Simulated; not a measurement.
# AuLa, HSE06: a self-consistent calculation at fixed positions

Program: an electronic-structure code (development build), plane waves with its own PAW datasets. The cell is a known structure type with other elements put in, at an estimated volume. It was generated, and needn't be a real material.

## Input

Lengths are in Å, energies in eV and positions fractional. Keys for the starting density, mixing and convergence are left out.

```yaml
crystal:
  lattice:
    - [3.653861, 0.0, 0.0]
    - [0.0, 3.653861, 0.0]
    - [0.0, 0.0, 3.653861]
  atoms:
    - { symbol: Au, position: [0.0, 0.0, 0.0] }
    - { symbol: La, position: [0.5, 0.5, 0.5] }
kpoints:
  mp_grid: { grid: [3, 3, 3], shift: [0, 0, 0] }
magnetization:
  spin_polarized: false
scf:
  occupations: { method: fermi_dirac }
hamiltonian:
  pseudopotentials: { kind: paw }
  xc: hse06
basis:
  ecutwfc: 420
```

## Result

The hybrid ran on the mesh above. Its free energy and density were then corrected to a 5×5×5 mesh, by adding the change that a PBE run showed between the two meshes.

- Free energy: -19408.2010 eV per cell, -9704.1005 eV per atom (its zero depends on the PAW datasets)
- Valence electrons: 30
- k-points at the start of the run: 4
- Spin: not polarised

Electrons near each atom are the smooth valence density's integral over a sphere (radii in Å: Au 1.40, La 1.40). The spheres may overlap, only waves up to 11 Å⁻¹ are summed, and the values aren't ionic charges.

| Atom | Electrons |
|---|---|
| Au 1 | 17.98 |
| La 2 | 8.24 |

Long-wave Fourier components of the smooth valence density, as the integral over the cell of the density times exp(-iG·r), in electrons:

| h k l | d, Å | Re | Im |
|---|---|---|---|
| 0 0 1 | 3.654 | 8.37 | 0.00 |
| 0 1 0 | 3.654 | 8.37 | 0.00 |
| 1 0 0 | 3.654 | 8.37 | 0.00 |
| 0 1 1 | 2.584 | 13.0 | 0.00 |
| 0 1 -1 | 2.584 | 13.0 | 0.00 |
| 1 0 1 | 2.584 | 13.0 | 0.00 |
| 1 0 -1 | 2.584 | 13.0 | 0.00 |
| 1 1 0 | 2.584 | 13.0 | 0.00 |
| 1 -1 0 | 2.584 | 13.0 | 0.00 |
| 1 1 1 | 2.110 | 5.80 | 0.00 |
| 1 1 -1 | 2.110 | 5.80 | 0.00 |
| 1 -1 1 | 2.110 | 5.80 | 0.00 |
| 1 -1 -1 | 2.110 | 5.80 | 0.00 |
| 0 0 2 | 1.827 | 6.81 | 0.00 |

This state isn't known to be the ground state.
